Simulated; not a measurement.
# WSr2O6Co, BLYP: a self-consistent calculation at fixed positions

Program: an electronic-structure code (development build), plane waves with its own PAW datasets. The cell matches entry 1541622 of the Crystallography Open Database, at 1.015 times its volume per atom.

## Input

Lengths are in Å, energies in eV and positions fractional. Keys for the starting density, mixing and convergence are left out.

```yaml
crystal:
  lattice:
    - [0.0, 3.97210534, 3.97210534]
    - [3.97210534, 0.0, 3.97210534]
    - [3.97210534, 3.97210534, 0.0]
  atoms:
    - { symbol: W, position: [0.0, 0.0, 0.0] }
    - { symbol: Sr, position: [0.25, 0.25, 0.25] }
    - { symbol: Sr, position: [0.75, 0.75, 0.75] }
    - { symbol: O, position: [0.75, 0.25, 0.25] }
    - { symbol: O, position: [0.25, 0.75, 0.25] }
    - { symbol: O, position: [0.25, 0.75, 0.75] }
    - { symbol: O, position: [0.75, 0.25, 0.75] }
    - { symbol: O, position: [0.25, 0.25, 0.75] }
    - { symbol: O, position: [0.75, 0.75, 0.25] }
    - { symbol: Co, position: [0.5, 0.5, 0.5] }
kpoints:
  mp_grid: { grid: [4, 4, 4], shift: [0.0, 0.0, 0.0] }
magnetization:
  spin_polarized: false
scf:
  occupations: { method: fermi_dirac }
  lower_state_search: "off"
hamiltonian:
  pseudopotentials: { kind: paw }
  xc: blyp
basis:
  ecutwfc: 420
```

## Result

- Free energy: -26081.4704 eV per cell, -2608.1470 eV per atom (its zero depends on the PAW datasets)
- Energy extrapolated to zero smearing: -26081.4028 eV per cell
- Valence electrons: 87
- k-points at the start of the run: 8
- Spin: not polarised

Electrons near each atom are the smooth valence density's integral over a sphere (radii in Å: W 1.40, Sr 1.40, O 0.95, Co 1.39). The spheres may overlap, only waves up to 11 Å⁻¹ are summed, and the values aren't ionic charges.

| Atom | Electrons |
|---|---|
| W 1 | 13.00 |
| Sr 2 | 8.02 |
| Sr 3 | 8.02 |
| O 4 | 5.73 |
| O 5 | 5.73 |
| O 6 | 5.73 |
| O 7 | 5.73 |
| O 8 | 5.73 |
| O 9 | 5.73 |
| Co 10 | 17.17 |

Long-wave Fourier components of the smooth valence density, as its integral over the cell times exp(-iG·r), in electrons:

| h k l | d, Å | Re | Im |
|---|---|---|---|
| 0 0 1 | 4.587 | -4.55 | 0.00 |
| 0 1 0 | 4.587 | -4.55 | 0.00 |
| 1 0 0 | 4.587 | -4.55 | 0.00 |
| 1 1 1 | 4.587 | -4.55 | 0.00 |
| 0 1 1 | 3.972 | 21.3 | 0.00 |
| 1 0 1 | 3.972 | 21.3 | 0.00 |
| 1 1 0 | 3.972 | 21.3 | 0.00 |
| 0 1 -1 | 2.809 | 18.6 | 0.00 |
| 1 0 -1 | 2.809 | 18.6 | 0.00 |
| 1 1 2 | 2.809 | 18.6 | 0.00 |
| 1 2 1 | 2.809 | 18.6 | 0.00 |
| 1 -1 0 | 2.809 | 18.6 | 0.00 |
| 2 1 1 | 2.809 | 18.6 | 0.00 |
| 0 1 2 | 2.395 | -5.66 | 0.00 |

This state isn't known to be the ground state.
